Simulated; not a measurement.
# Cu2Sc2O4, r2SCAN: a self-consistent calculation at fixed positions

Program: an electronic-structure code (development build), plane waves with its own PAW datasets. The cell matches entry 4000162 of the Crystallography Open Database, at 1.008 times its volume per atom.

## Input

Lengths are in Å, energies in eV and positions fractional. Keys for the starting density, mixing and convergence are left out.

```yaml
crystal:
  lattice:
    - [3.22716446, 0.0, 0.0]
    - [-1.61358223, 2.79480344, 0.0]
    - [0.0, 0.0, 11.4367692]
  atoms:
    - { symbol: Cu, position: [0.3333, 0.6667, 0.25] }
    - { symbol: Cu, position: [0.6666, 0.3333, 0.75] }
    - { symbol: Sc, position: [0.0, 0.0, 0.0] }
    - { symbol: Sc, position: [0.0, 0.0, 0.5] }
    - { symbol: O, position: [0.3333, 0.6667, 0.08953] }
    - { symbol: O, position: [0.6666, 0.3333, 0.58953] }
    - { symbol: O, position: [0.3333, 0.6667, 0.41047] }
    - { symbol: O, position: [0.6667, 0.3334, 0.91047] }
kpoints:
  mp_grid: { grid: [6, 6, 2], shift: [0.0, 0.0, 0.5] }
magnetization:
  spin_polarized: false
scf:
  occupations: { method: methfessel_paxton, width: 0.039 }
hamiltonian:
  pseudopotentials: { kind: paw }
  xc: r2scan
basis:
  ecutwfc: 500
```

## Result

- Free energy: -19828.3509 eV per cell, -2478.5439 eV per atom (its zero depends on the PAW datasets)
- Energy extrapolated to zero smearing: -19828.3509 eV per cell
- Valence electrons: 84
- k-points at the start of the run: 36
- Spin: not polarised

Electrons near each atom are the smooth valence density's integral over a sphere (radii in Å: Cu 1.40, Sc 1.40, O 0.95). The spheres may overlap, only waves up to 11 Å⁻¹ are summed, and the values aren't ionic charges.

| Atom | Electrons |
|---|---|
| Cu 1 | 19.00 |
| Cu 2 | 19.00 |
| Sc 3 | 9.89 |
| Sc 4 | 9.89 |
| O 5 | 5.80 |
| O 6 | 5.80 |
| O 7 | 5.80 |
| O 8 | 5.80 |

Long-wave Fourier components of the smooth valence density, as its integral over the cell times exp(-iG·r), in electrons:

| h k l | d, Å | Re | Im |
|---|---|---|---|
| 0 0 2 | 5.718 | -7.15 | 0.00 |
| 0 0 4 | 2.859 | 29.7 | 0.00 |
| 1 0 0 | 2.795 | -11.0 | -0.01 |
| 1 -1 0 | 2.795 | -11.0 | -0.01 |
| 0 1 0 | 2.795 | -11.0 | 0.00 |
| 1 0 1 | 2.715 | -31.8 | -0.01 |
| 1 0 -1 | 2.715 | 31.8 | 0.01 |
| 1 -1 1 | 2.715 | 31.8 | 0.01 |
| 1 -1 -1 | 2.715 | -31.8 | -0.01 |
| 0 1 1 | 2.715 | 31.8 | 0.00 |
| 0 1 -1 | 2.715 | -31.8 | 0.00 |
| 1 0 2 | 2.511 | 20.5 | 0.01 |
| 1 0 -2 | 2.511 | 20.5 | 0.00 |
| 1 -1 2 | 2.511 | 20.5 | 0.00 |

This state isn't known to be the ground state.
